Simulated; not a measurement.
# LaN, PBE: a self-consistent calculation at fixed positions

Program: an electronic-structure code (development build), plane waves with its own PAW datasets. The cell is a crystal's, with a point defect. It was generated, and needn't be a real material.

## Input

Lengths are in Å, energies in eV and positions fractional. Keys for the starting density, mixing and convergence are left out.

```yaml
crystal:
  lattice:
    - [0.11421, 2.640788, 2.585035]
    - [2.452027, 0.130147, 2.569099]
    - [2.469734, 2.642558, 0.11244]
  atoms:
    - { symbol: La, position: [0.016329, 0.019603, 0.963642] }
    - { symbol: "N", position: [0.520288, 0.453976, 0.51775] }
kpoints:
  mp_grid: { grid: [6, 6, 6], shift: [0.0, 0.5, 0.0] }
magnetization:
  spin_polarized: false
scf:
  occupations: { method: gaussian, width: 0.0357 }
  lower_state_search: "off"
hamiltonian:
  pseudopotentials: { kind: paw }
  xc: pbe
basis:
  ecutwfc: 420
```

## Result

- Free energy: -6636.0503 eV per cell, -3318.0251 eV per atom (its zero depends on the PAW datasets)
- Energy extrapolated to zero smearing: -6636.0501 eV per cell
- Valence electrons: 16
- k-points at the start of the run: 108
- Spin: not polarised

Electrons near each atom are the smooth valence density's integral over a sphere (radii in Å: La 1.40, N 1.02). The spheres may overlap, only waves up to 11 Å⁻¹ are summed, and the values aren't ionic charges.

| Atom | Electrons |
|---|---|
| La 1 | 8.53 |
| N 2 | 4.90 |

Long-wave Fourier components of the smooth valence density, as its integral over the cell times exp(-iG·r), in electrons:

| h k l | d, Å | Re | Im |
|---|---|---|---|
| 1 1 1 | 3.020 | 0.57 | -0.17 |
| 0 0 1 | 2.847 | 0.27 | 1.25 |
| 1 0 0 | 2.838 | 0.35 | 0.05 |
| 0 1 0 | 2.822 | 0.43 | -1.44 |
| 1 0 1 | 2.571 | 6.01 | -0.37 |
| 1 1 0 | 2.517 | 5.77 | -0.14 |
| 0 1 1 | 2.400 | 5.33 | 0.77 |
| 2 1 1 | 1.844 | 2.68 | -0.22 |
| 1 1 2 | 1.802 | 2.46 | 0.11 |
| 1 2 1 | 1.770 | 2.24 | 0.42 |
| 0 1 -1 | 1.756 | 2.09 | 0.36 |
| 1 -1 0 | 1.711 | 1.92 | -0.56 |
| 1 0 -1 | 1.706 | 1.98 | -0.22 |
| 2 1 2 | 1.589 | -0.82 | 0.31 |

This state isn't known to be the ground state.
